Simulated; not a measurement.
# Re4Pt4, a composed functional: a self-consistent calculation at fixed positions

Program: an electronic-structure code (development build), plane waves with its own PAW datasets. The cell is a known structure type with other elements put in, at an estimated volume. It was generated, and needn't be a real material.

## Input

Lengths are in Å, energies in eV and positions fractional. Keys for the starting density, mixing and convergence are left out.

```yaml
crystal:
  lattice:
    - [5.744376, 0.0, 0.0]
    - [0.0, 5.41521, 0.0]
    - [0.0, 0.0, 3.482941]
  atoms:
    - { symbol: Re, position: [0.583, 0.177, 0.25] }
    - { symbol: Re, position: [0.417, 0.823, 0.75] }
    - { symbol: Re, position: [0.083, 0.323, 0.75] }
    - { symbol: Re, position: [0.917, 0.677, 0.25] }
    - { symbol: Pt, position: [0.1922, 0.9956, 0.25] }
    - { symbol: Pt, position: [0.8078, 0.0044, 0.75] }
    - { symbol: Pt, position: [0.6922, 0.5044, 0.75] }
    - { symbol: Pt, position: [0.3078, 0.4956, 0.25] }
kpoints:
  mp_grid: { grid: [2, 2, 4], shift: [0, 0, 0] }
magnetization:
  spin_polarized: false
scf:
  occupations: { method: fermi_dirac }
hamiltonian:
  pseudopotentials: { kind: paw }
  xc: { preset: r2scan0, exx: 0.207 }
basis:
  ecutwfc: 500
```

## Result

The hybrid ran on the mesh above. Its free energy and density were then corrected to a 3×4×5 mesh, by adding the change that an r2SCAN run showed between the two meshes.

- Free energy: -93631.0246 eV per cell, -11703.8781 eV per atom (its zero depends on the PAW datasets)
- Valence electrons: 132
- k-points at the start of the run: 12
- Spin: not polarised

Electrons near each atom are the smooth valence density's integral over a sphere (radii in Å: Re 1.40, Pt 1.40). The spheres may overlap, only waves up to 11 Å⁻¹ are summed, and the values aren't ionic charges.

| Atom | Electrons |
|---|---|
| Re 1 | 14.50 |
| Re 2 | 14.50 |
| Re 3 | 14.50 |
| Re 4 | 14.50 |
| Pt 5 | 18.14 |
| Pt 6 | 18.14 |
| Pt 7 | 18.14 |
| Pt 8 | 18.14 |

Long-wave Fourier components of the smooth valence density, as its integral over the cell times exp(-iG·r), in electrons:

| h k l | d, Å | Re | Im |
|---|---|---|---|
| 1 1 0 | 3.940 | 2.78 | 0.00 |
| 1 -1 0 | 3.940 | 2.78 | 0.00 |
| 1 0 1 | 2.978 | -24.0 | 0.00 |
| 1 0 -1 | 2.978 | 24.0 | 0.00 |
| 2 0 0 | 2.872 | -15.3 | 0.00 |
| 0 2 0 | 2.708 | 21.5 | 0.00 |
| 1 1 1 | 2.610 | 22.1 | 0.00 |
| 1 1 -1 | 2.610 | -22.1 | 0.00 |
| 1 -1 1 | 2.610 | -22.1 | 0.00 |
| 1 -1 -1 | 2.610 | 22.1 | 0.00 |
| 2 1 0 | 2.537 | -20.0 | 0.00 |
| 2 -1 0 | 2.537 | 20.0 | 0.00 |
| 1 2 0 | 2.449 | 12.0 | 0.00 |
| 1 -2 0 | 2.449 | -12.0 | 0.00 |

This state isn't known to be the ground state.
